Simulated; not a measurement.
# NCOH5, a composed functional: a self-consistent calculation at fixed positions

Program: an electronic-structure code (development build), plane waves with its own PAW datasets. The system is an isolated atom, molecule or cluster in a periodic box.

## Input

Lengths are in Å, energies in eV and positions fractional. Keys for the starting density, mixing and convergence are left out.

```yaml
crystal:
  lattice:
    - [11.760551, 0.0, 0.0]
    - [0.0, 12.297454, 0.0]
    - [0.0, 0.0, 12.328053]
  atoms:
    - { symbol: "N", position: [0.462975814, 0.562010776, 0.482975072] }
    - { symbol: C, position: [0.474008276, 0.441901278, 0.481144556] }
    - { symbol: O, position: [0.489300621, 0.591184064, 0.588678277] }
    - { symbol: H, position: [0.52187868, 0.590622914, 0.430148488] }
    - { symbol: H, position: [0.438453189, 0.412365595, 0.40552752] }
    - { symbol: H, position: [0.559122104, 0.419853298, 0.48780273] }
    - { symbol: H, position: [0.425096117, 0.40653655, 0.546258751] }
    - { symbol: H, position: [0.574903883, 0.59346345, 0.59447248] }
kpoints:
  mp_grid: { grid: [1, 1, 1], shift: [0, 0, 0] }
magnetization:
  spin_polarized: false
scf:
  occupations: { method: cold, width: 0.0317 }
hamiltonian:
  pseudopotentials: { kind: paw }
  xc: { exchange: pbe, correlation: pbe, exx: { coeff: 0.191 } }
basis:
  ecutwfc: 420
```

## Result

- Free energy: -1280.2952 eV per cell, -160.0369 eV per atom (its zero depends on the PAW datasets)
- Valence electrons: 20
- k-points at the start of the run: 1
- Spin: not polarised

Electrons near each atom are the smooth valence density's integral over a sphere (radii in Å: N 1.02, C 1.06, O 0.95, H 0.66). The spheres may overlap, only waves up to 11 Å⁻¹ are summed, and the values aren't ionic charges.

| Atom | Electrons |
|---|---|
| N 1 | 5.55 |
| C 2 | 4.76 |
| O 3 | 5.95 |
| H 4 | 0.99 |
| H 5 | 0.89 |
| H 6 | 0.96 |
| H 7 | 0.89 |
| H 8 | 0.96 |

Long-wave Fourier components of the smooth valence density, as its integral over the cell times exp(-iG·r), in electrons:

| h k l | d, Å | Re | Im |
|---|---|---|---|
| 0 0 1 | 12.328 | -18.1 | 2.00 |
| 0 1 0 | 12.297 | -17.2 | 3.28 |
| 1 0 0 | 11.761 | -18.9 | -2.27 |
| 0 1 1 | 8.706 | 13.7 | -4.24 |
| 0 1 -1 | 8.706 | 17.4 | -1.15 |
| 1 0 1 | 8.509 | 16.9 | 0.15 |
| 1 0 -1 | 8.509 | 17.2 | 4.08 |
| 1 1 0 | 8.499 | 16.2 | -1.23 |
| 1 -1 0 | 8.499 | 16.2 | 5.21 |
| 1 1 1 | 6.998 | -12.8 | 2.36 |
| 1 1 -1 | 6.998 | -16.7 | -0.76 |
| 1 -1 1 | 6.998 | -16.3 | -3.04 |
| 1 -1 -1 | 6.998 | -13.0 | -6.00 |
| 0 0 2 | 6.164 | 13.1 | -2.91 |

This state isn't known to be the ground state.
